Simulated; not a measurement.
# BPb3La, PBE: a self-consistent calculation at fixed positions

Program: an electronic-structure code (development build), plane waves with its own PAW datasets. The cell is disordered. It was generated, and needn't be a real material.

## Input

Lengths are in Å, energies in eV and positions fractional. Keys for the starting density, mixing and convergence are left out.

```yaml
crystal:
  lattice:
    - [4.232862, 0.009572, 0.50542]
    - [0.395905, 6.732057, -0.253949]
    - [0.342097, -1.39132, 4.719404]
  atoms:
    - { symbol: B, position: [0.223787, 0.350642, 0.583948] }
    - { symbol: Pb, position: [0.364364, 0.057818, 0.936333] }
    - { symbol: Pb, position: [0.910312, 0.035785, 0.465069] }
    - { symbol: Pb, position: [0.970459, 0.73226, 0.7753] }
    - { symbol: La, position: [0.755785, 0.447343, 0.190155] }
kpoints:
  mp_grid: { grid: [4, 3, 4], shift: [0.0, 0.0, 0.0] }
magnetization:
  spin_polarized: false
scf:
  occupations: { method: fermi_dirac }
  lower_state_search: "off"
hamiltonian:
  pseudopotentials: { kind: paw }
  xc: pbe
basis:
  ecutwfc: 420
```

## Result

- Free energy: -42122.5816 eV per cell, -8424.5163 eV per atom (its zero depends on the PAW datasets)
- Energy extrapolated to zero smearing: -42122.5321 eV per cell
- Valence electrons: 56
- k-points at the start of the run: 26
- Spin: not polarised

Electrons near each atom are the smooth valence density's integral over a sphere (radii in Å: B 1.15, Pb 1.40, La 1.40). The spheres may overlap, only waves up to 11 Å⁻¹ are summed, and the values aren't ionic charges.

| Atom | Electrons |
|---|---|
| B 1 | 2.33 |
| Pb 2 | 12.19 |
| Pb 3 | 12.14 |
| Pb 4 | 12.20 |
| La 5 | 8.21 |

Long-wave Fourier components of the smooth valence density, as its integral over the cell times exp(-iG·r), in electrons:

| h k l | d, Å | Re | Im |
|---|---|---|---|
| 0 1 0 | 6.362 | 11.9 | 0.09 |
| 0 0 1 | 4.579 | 1.68 | 6.88 |
| 0 1 -1 | 4.482 | 8.03 | -4.37 |
| 1 0 0 | 4.161 | 12.1 | 3.84 |
| 1 1 0 | 3.693 | -2.19 | 3.20 |
| 1 0 1 | 3.463 | -3.70 | -2.44 |
| 1 -1 0 | 3.304 | 2.98 | -13.3 |
| 1 -1 1 | 3.251 | -1.91 | -16.0 |
| 0 1 1 | 3.244 | -9.61 | 4.71 |
| 0 2 0 | 3.181 | 8.30 | -6.23 |
| 0 2 -1 | 3.142 | -5.92 | 8.12 |
| 1 1 -1 | 2.881 | -3.04 | 1.35 |
| 1 1 1 | 2.868 | -19.7 | -13.6 |
| 1 0 -1 | 2.801 | -14.3 | -9.59 |

This state isn't known to be the ground state.
